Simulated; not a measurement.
# C2H6, CAM-B3LYP: a self-consistent calculation at fixed positions

Program: an electronic-structure code (development build), plane waves with its own PAW datasets. The system is an isolated atom, molecule or cluster in a periodic box.

## Input

Lengths are in Å, energies in eV and positions fractional. Keys for the starting density, mixing and convergence are left out.

```yaml
crystal:
  lattice:
    - [11.039491, 0.0, 0.0]
    - [0.0, 11.80651, 0.0]
    - [0.0, 0.0, 11.871091]
  atoms:
    - { symbol: C, position: [0.484345815, 0.444400475, 0.532309066] }
    - { symbol: C, position: [0.507796233, 0.542482951, 0.45108638] }
    - { symbol: H, position: [0.573045077, 0.394598867, 0.535676178] }
    - { symbol: H, position: [0.481307335, 0.474226969, 0.615648998] }
    - { symbol: H, position: [0.41330399, 0.386453357, 0.513906582] }
    - { symbol: H, position: [0.58669601, 0.52874087, 0.406287441] }
    - { symbol: H, position: [0.504149695, 0.613546643, 0.488314178] }
    - { symbol: H, position: [0.429497228, 0.531597064, 0.384351002] }
kpoints:
  mp_grid: { grid: [1, 1, 1], shift: [0, 0, 0] }
magnetization:
  spin_polarized: false
scf:
  occupations: { method: fixed }
hamiltonian:
  pseudopotentials: { kind: paw }
  xc: cam_b3lyp
basis:
  ecutwfc: 420
```

## Result

- Free energy: -599.9193 eV per cell, -74.9899 eV per atom (its zero depends on the PAW datasets)
- Valence electrons: 14
- k-points at the start of the run: 1
- Spin: not polarised

Electrons near each atom are the smooth valence density's integral over a sphere (radii in Å: C 1.06, H 0.66). The spheres may overlap, only waves up to 11 Å⁻¹ are summed, and the values aren't ionic charges.

| Atom | Electrons |
|---|---|
| C 1 | 4.65 |
| C 2 | 4.76 |
| H 3 | 0.83 |
| H 4 | 0.94 |
| H 5 | 0.91 |
| H 6 | 0.96 |
| H 7 | 1.08 |
| H 8 | 0.78 |

Long-wave Fourier components of the smooth valence density, as its integral over the cell times exp(-iG·r), in electrons:

| h k l | d, Å | Re | Im |
|---|---|---|---|
| 0 0 1 | 11.871 | -12.6 | -0.70 |
| 0 1 0 | 11.806 | -12.5 | -0.69 |
| 1 0 0 | 11.040 | -13.0 | -0.27 |
| 0 1 1 | 8.371 | 12.3 | 1.43 |
| 0 1 -1 | 8.371 | 10.1 | -0.01 |
| 1 0 1 | 8.084 | 11.9 | 0.82 |
| 1 0 -1 | 8.084 | 11.6 | -0.37 |
| 1 1 0 | 8.064 | 11.3 | 0.79 |
| 1 -1 0 | 8.064 | 11.9 | -0.34 |
| 1 1 1 | 6.670 | -11.4 | -1.37 |
| 1 1 -1 | 6.670 | -8.97 | -0.15 |
| 1 -1 1 | 6.670 | -9.81 | -0.20 |
| 1 -1 -1 | 6.670 | -11.6 | 1.01 |
| 0 0 2 | 5.936 | 9.19 | 1.05 |

This state isn't known to be the ground state.
